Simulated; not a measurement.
# Rh4Tb2, BLYP: a self-consistent calculation at fixed positions

Program: an electronic-structure code (development build), plane waves with its own PAW datasets. The cell is a known structure type with other elements put in, at an estimated volume. It was generated, and needn't be a real material.

## Input

Lengths are in Å, energies in eV and positions fractional. Keys for the starting density, mixing and convergence are left out.

```yaml
crystal:
  lattice:
    - [0.0, 3.734324, 3.734324]
    - [3.734324, 0.0, 3.734324]
    - [3.734324, 3.734324, 0.0]
  atoms:
    - { symbol: Rh, position: [0.625, 0.625, 0.625] }
    - { symbol: Rh, position: [0.125, 0.625, 0.625] }
    - { symbol: Rh, position: [0.625, 0.625, 0.125] }
    - { symbol: Rh, position: [0.625, 0.125, 0.625] }
    - { symbol: Tb, position: [0.0, 0.0, 0.0] }
    - { symbol: Tb, position: [0.25, 0.25, 0.25] }
kpoints:
  mp_grid: { grid: [4, 4, 4], shift: [0.0, 0.0, 0.0] }
magnetization:
  spin_polarized: false
scf:
  occupations: { method: fermi_dirac, width: 0.0589 }
  lower_state_search: "off"
hamiltonian:
  pseudopotentials: { kind: paw }
  xc: blyp
basis:
  ecutwfc: 420
```

## Result

- Free energy: -45592.8777 eV per cell, -7598.8129 eV per atom (its zero depends on the PAW datasets)
- Energy extrapolated to zero smearing: -45592.6371 eV per cell
- Valence electrons: 106
- k-points at the start of the run: 8
- Spin: not polarised

Electrons near each atom are the smooth valence density's integral over a sphere (radii in Å: Rh 1.40, Tb 1.40). The spheres may overlap, only waves up to 11 Å⁻¹ are summed, and the values aren't ionic charges.

| Atom | Electrons |
|---|---|
| Rh 1 | 16.45 |
| Rh 2 | 16.45 |
| Rh 3 | 16.45 |
| Rh 4 | 16.45 |
| Tb 5 | 17.01 |
| Tb 6 | 17.01 |

Long-wave Fourier components of the smooth valence density, as its integral over the cell times exp(-iG·r), in electrons:

| h k l | d, Å | Re | Im |
|---|---|---|---|
| 0 0 1 | 4.312 | -4.51 | 4.51 |
| 0 1 0 | 4.312 | -4.51 | 4.51 |
| 1 0 0 | 4.312 | -4.51 | 4.51 |
| 1 1 1 | 4.312 | -4.51 | -4.51 |
| 1 1 2 | 2.641 | 20.8 | 0.00 |
| 1 -1 0 | 2.641 | 20.8 | 0.00 |
| 0 1 -1 | 2.641 | 20.8 | 0.00 |
| 1 0 -1 | 2.641 | 20.8 | 0.00 |
| 1 2 1 | 2.641 | 20.8 | 0.00 |
| 2 1 1 | 2.641 | 20.8 | 0.00 |
| 0 2 1 | 2.252 | 20.1 | 20.1 |
| 1 2 2 | 2.252 | 20.1 | -20.1 |
| 1 -1 1 | 2.252 | 20.1 | -20.1 |
| 1 -1 -1 | 2.252 | 20.1 | 20.1 |

A later search on this cell and these settings reached a state 38 meV per atom lower, so the state above isn't the ground state.
